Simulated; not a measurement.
# AgMn3N, r2SCAN: a self-consistent calculation at fixed positions

Program: an electronic-structure code (development build), plane waves with its own PAW datasets. The cell is a known structure type with other elements put in, then strained and with its atoms displaced. It was generated, and needn't be a real material.

## Input

Lengths are in Å, energies in eV and positions fractional. Keys for the starting density, mixing and convergence are left out.

```yaml
crystal:
  lattice:
    - [4.110561, 0.012353, 0.041259]
    - [0.012353, 3.929837, 0.027212]
    - [0.041259, 0.027212, 4.143343]
  atoms:
    - { symbol: Ag, position: [0.031299, 0.013007, 0.98591] }
    - { symbol: Mn, position: [0.984419, 0.439263, 0.483783] }
    - { symbol: Mn, position: [0.512875, 0.021518, 0.485521] }
    - { symbol: Mn, position: [0.499228, 0.458318, 0.980796] }
    - { symbol: "N", position: [0.512306, 0.444924, 0.49795] }
kpoints:
  mp_grid: { grid: [5, 5, 4], shift: [0.0, 0.5, 0.5] }
magnetization:
  spin_polarized: false
scf:
  occupations: { method: fermi_dirac, width: 0.0154 }
  lower_state_search: "off"
hamiltonian:
  pseudopotentials: { kind: paw }
  xc: r2scan
basis:
  ecutwfc: 500
```

## Result

- Free energy: -19696.5072 eV per cell, -3939.3014 eV per atom (its zero depends on the PAW datasets)
- Energy extrapolated to zero smearing: -19696.5043 eV per cell
- Valence electrons: 69
- k-points at the start of the run: 50
- Spin: not polarised

Electrons near each atom are the smooth valence density's integral over a sphere (radii in Å: Ag 1.40, Mn 1.40, N 1.02). The spheres may overlap, only waves up to 11 Å⁻¹ are summed, and the values aren't ionic charges.

| Atom | Electrons |
|---|---|
| Ag 1 | 18.20 |
| Mn 2 | 14.62 |
| Mn 3 | 15.20 |
| Mn 4 | 14.54 |
| N 5 | 5.19 |

Long-wave Fourier components of the smooth valence density, as the integral over the cell of the density times exp(-iG·r), in electrons:

| h k l | d, Å | Re | Im |
|---|---|---|---|
| 0 0 1 | 4.142 | -1.02 | 0.42 |
| 1 0 0 | 4.110 | -1.28 | -0.52 |
| 0 1 0 | 3.929 | 0.38 | -11.8 |
| 1 0 1 | 2.947 | 5.65 | -4.83 |
| 1 0 -1 | 2.889 | 4.74 | -4.29 |
| 0 1 1 | 2.870 | 4.67 | 2.63 |
| 1 1 0 | 2.849 | 5.70 | -2.29 |
| 0 1 -1 | 2.832 | 4.84 | 2.67 |
| 1 -1 0 | 2.832 | 4.95 | -3.06 |
| 1 1 1 | 2.373 | 31.5 | 4.32 |
| 1 -1 1 | 2.342 | 33.3 | -0.65 |
| 1 -1 -1 | 2.333 | 32.1 | -7.62 |
| 1 1 -1 | 2.322 | 31.4 | -2.45 |
| 0 0 2 | 2.071 | 33.6 | 6.43 |

This state isn't known to be the ground state. Spin polarisation was switched off, and a magnetic state may lie much lower.
